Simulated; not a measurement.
# Bi2Hg3Cl8S2, a composed functional: a self-consistent calculation at fixed positions

Program: an electronic-structure code (development build), plane waves with its own PAW datasets. The cell is a slab in vacuum. It was generated, and needn't be a real material.

## Input

Lengths are in Å, energies in eV and positions fractional. Keys for the starting density, mixing and convergence are left out.

```yaml
crystal:
  lattice:
    - [9.046121, 0.0, 0.0]
    - [-0.023656, 7.170275, 0.0]
    - [0.0, 0.0, 22.5456755]
  atoms:
    - { symbol: Bi, position: [0.812228, 0.746459, 0.56805871] }
    - { symbol: Bi, position: [0.529307, 0.667705, 0.45562994] }
    - { symbol: Hg, position: [0.024679, 0.468443, 0.37701243] }
    - { symbol: Hg, position: [0.027659, 0.983314, 0.38520297] }
    - { symbol: Hg, position: [0.160098, 0.201559, 0.51992243] }
    - { symbol: Cl, position: [0.686236, 0.483033, 0.52439587] }
    - { symbol: Cl, position: [0.673965, 0.985458, 0.51406687] }
    - { symbol: Cl, position: [0.972671, 0.997347, 0.60879245] }
    - { symbol: Cl, position: [0.318384, 0.009484, 0.42372834] }
    - { symbol: Cl, position: [0.334607, 0.486806, 0.41287511] }
    - { symbol: Cl, position: [0.994534, 0.453373, 0.62298757] }
    - { symbol: Cl, position: [0.011522, 0.722718, 0.49683846] }
    - { symbol: Cl, position: [0.35261, 0.718582, 0.52910208] }
    - { symbol: S, position: [0.387676, 0.201716, 0.58438768] }
    - { symbol: S, position: [0.959934, 0.220086, 0.44976713] }
kpoints:
  mp_grid: { grid: [2, 3, 1], shift: [0.5, 0.0, 0.0] }
magnetization:
  spin_polarized: false
scf:
  occupations: { method: fermi_dirac }
  lower_state_search: "off"
hamiltonian:
  pseudopotentials: { kind: paw }
  xc: { exchange: r2scan, correlation: pbe }
efield:
  axis: 3
  dipole_correction: true
basis:
  ecutwfc: 500
```

## Result

- Free energy: -76780.8368 eV per cell, -5118.7225 eV per atom (its zero depends on the PAW datasets)
- Energy extrapolated to zero smearing: -76780.6348 eV per cell
- Valence electrons: 158
- k-points at the start of the run: 3
- Spin: not polarised

Electrons near each atom are the smooth valence density's integral over a sphere (radii in Å: Bi 1.40, Hg 1.40, Cl 1.28, S 1.32). The spheres may overlap, only waves up to 11 Å⁻¹ are summed, and the values aren't ionic charges.

| Atom | Electrons |
|---|---|
| Bi 1 | 12.80 |
| Bi 2 | 12.78 |
| Hg 3 | 18.46 |
| Hg 4 | 18.49 |
| Hg 5 | 18.47 |
| Cl 6 | 6.37 |
| Cl 7 | 6.28 |
| Cl 8 | 6.25 |
| Cl 9 | 6.20 |
| Cl 10 | 6.31 |
| Cl 11 | 6.11 |
| Cl 12 | 6.28 |
| Cl 13 | 6.29 |
| S 14 | 4.91 |
| S 15 | 5.39 |

Long-wave Fourier components of the smooth valence density, as its integral over the cell times exp(-iG·r), in electrons:

| h k l | d, Å | Re | Im |
|---|---|---|---|
| 0 0 1 | 22.546 | -137 | -15.8 |
| 0 0 2 | 11.273 | 84.3 | 21.5 |
| 1 0 0 | 9.046 | 44.1 | -13.5 |
| 1 0 1 | 8.396 | -43.2 | -0.18 |
| 1 0 -1 | 8.396 | -20.4 | 22.7 |
| 0 0 3 | 7.515 | -26.2 | -13.1 |
| 0 1 0 | 7.170 | -0.42 | 4.59 |
| 1 0 2 | 7.055 | 20.6 | 8.82 |
| 1 0 -2 | 7.055 | -15.1 | -20.4 |
| 0 1 1 | 6.833 | -1.26 | -2.27 |
| 0 1 -1 | 6.833 | -0.22 | -7.78 |
| 0 1 2 | 6.050 | 3.70 | 1.41 |
| 0 1 -2 | 6.050 | 2.33 | 9.90 |
| 1 0 3 | 5.781 | 8.20 | -6.44 |

This state isn't known to be the ground state.
